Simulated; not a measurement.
# CClH3, a composed functional: a self-consistent calculation at fixed positions

Program: an electronic-structure code (development build), plane waves with its own PAW datasets. The system is an isolated atom, molecule or cluster in a periodic box.

## Input

Lengths are in Å, energies in eV and positions fractional. Keys for the starting density, mixing and convergence are left out.

```yaml
crystal:
  lattice:
    - [12.800139, 0.0, 0.0]
    - [0.0, 12.707408, 0.0]
    - [0.0, 0.0, 12.248035]
  atoms:
    - { symbol: C, position: [0.503435608, 0.481956462, 0.516236227] }
    - { symbol: Cl, position: [0.583161918, 0.580120074, 0.544369134] }
    - { symbol: H, position: [0.416838082, 0.517965491, 0.514135631] }
    - { symbol: H, position: [0.515987539, 0.449569501, 0.435627878] }
    - { symbol: H, position: [0.506093739, 0.419879926, 0.564372122] }
kpoints:
  mp_grid: { grid: [1, 1, 1], shift: [0.0, 0.0, 0.0] }
magnetization:
  spin_polarized: false
scf:
  occupations: { method: fixed }
  lower_state_search: "off"
hamiltonian:
  pseudopotentials: { kind: paw }
  xc: { exchange: r2scan, correlation: pbesol }
basis:
  ecutwfc: 500
```

## Result

- Free energy: -1388.1951 eV per cell, -277.6390 eV per atom (its zero depends on the PAW datasets)
- Valence electrons: 14
- k-points at the start of the run: 1
- Spin: not polarised

Electrons near each atom are the smooth valence density's integral over a sphere (radii in Å: C 1.06, Cl 1.28, H 0.66). The spheres may overlap, only waves up to 11 Å⁻¹ are summed, and the values aren't ionic charges.

| Atom | Electrons |
|---|---|
| C 1 | 4.71 |
| Cl 2 | 6.55 |
| H 3 | 0.77 |
| H 4 | 0.90 |
| H 5 | 1.03 |

Long-wave Fourier components of the smooth valence density, as its integral over the cell times exp(-iG·r), in electrons:

| h k l | d, Å | Re | Im |
|---|---|---|---|
| 1 0 0 | 12.800 | -12.5 | 3.17 |
| 0 1 0 | 12.707 | -12.5 | 2.25 |
| 0 0 1 | 12.248 | -13.0 | 2.36 |
| 1 1 0 | 9.018 | 9.69 | -4.36 |
| 1 -1 0 | 9.018 | 12.7 | -0.91 |
| 1 0 1 | 8.849 | 10.8 | -4.91 |
| 1 0 -1 | 8.849 | 12.5 | -0.87 |
| 0 1 1 | 8.819 | 10.9 | -4.09 |
| 0 1 -1 | 8.819 | 12.4 | -0.04 |
| 1 1 1 | 7.262 | -7.73 | 5.30 |
| 1 1 -1 | 7.262 | -10.4 | 2.65 |
| 1 -1 1 | 7.262 | -11.7 | 2.96 |
| 1 -1 -1 | 7.262 | -11.9 | -1.32 |
| 2 0 0 | 6.400 | 8.75 | -4.88 |

This state isn't known to be the ground state.
